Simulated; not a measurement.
# BaGd2NiO5, r2SCAN: a self-consistent calculation at fixed positions

Program: an electronic-structure code (development build), plane waves with its own PAW datasets. The cell is strained, with displaced atoms. It was generated, and needn't be a real material.

## Input

Lengths are in Å, energies in eV and positions fractional. Keys for the starting density, mixing and convergence are left out.

```yaml
crystal:
  lattice:
    - [0.217263, 5.737257, -0.160065]
    - [3.84343, 0.141139, 0.057637]
    - [1.942962, 3.096846, -5.607984]
  atoms:
    - { symbol: Ba, position: [0.033344, 0.00659, 0.98257] }
    - { symbol: Gd, position: [0.704156, 0.199523, 0.583363] }
    - { symbol: Gd, position: [0.315302, 0.835462, 0.402429] }
    - { symbol: Ni, position: [0.509542, 0.481989, 0.982257] }
    - { symbol: O, position: [0.083207, 0.330696, 0.316043] }
    - { symbol: O, position: [0.565258, 0.37206, 0.312569] }
    - { symbol: O, position: [0.888464, 0.640103, 0.671518] }
    - { symbol: O, position: [0.409602, 0.658554, 0.687977] }
    - { symbol: O, position: [0.507114, 0.959944, 0.999452] }
kpoints:
  mp_grid: { grid: [4, 5, 3], shift: [0.0, 0.5, 0.5] }
magnetization:
  spin_polarized: false
scf:
  occupations: { method: fermi_dirac }
  lower_state_search: standard
hamiltonian:
  pseudopotentials: { kind: paw }
  xc: r2scan
basis:
  ecutwfc: 500
```

## Result

- Free energy: -33339.4244 eV per cell, -3704.3805 eV per atom (its zero depends on the PAW datasets)
- Energy extrapolated to zero smearing: -33339.2142 eV per cell
- Valence electrons: 94
- k-points at the start of the run: 31
- Spin: not polarised

Electrons near each atom are the smooth valence density's integral over a sphere (radii in Å: Ba 1.40, Gd 1.40, Ni 1.38, O 0.95). The spheres may overlap, only waves up to 11 Å⁻¹ are summed, and the values aren't ionic charges.

| Atom | Electrons |
|---|---|
| Ba 1 | 7.37 |
| Gd 2 | 16.21 |
| Gd 3 | 16.12 |
| Ni 4 | 17.88 |
| O 5 | 5.73 |
| O 6 | 5.71 |
| O 7 | 5.70 |
| O 8 | 5.73 |
| O 9 | 5.79 |

Long-wave Fourier components of the smooth valence density, as its integral over the cell times exp(-iG·r), in electrons:

| h k l | d, Å | Re | Im |
|---|---|---|---|
| 0 0 1 | 5.548 | -5.58 | 1.30 |
| 1 0 1 | 5.207 | -22.5 | -1.75 |
| 1 0 0 | 4.967 | -25.7 | 0.51 |
| 0 1 0 | 3.662 | -6.98 | -1.65 |
| 0 1 1 | 3.586 | -11.3 | -2.07 |
| 1 1 1 | 3.302 | -7.89 | 3.73 |
| 1 0 2 | 3.191 | 3.39 | -1.46 |
| 1 -1 0 | 3.078 | -7.17 | -2.40 |
| 1 0 -1 | 3.027 | 2.65 | -0.32 |
| 2 0 1 | 2.859 | 23.3 | -6.23 |
| 1 1 2 | 2.843 | 29.3 | 3.15 |
| 1 1 0 | 2.832 | 25.9 | -5.00 |
| 0 0 2 | 2.774 | 16.7 | 3.89 |
| 1 -1 1 | 2.761 | 26.7 | 0.54 |

This state isn't known to be the ground state.
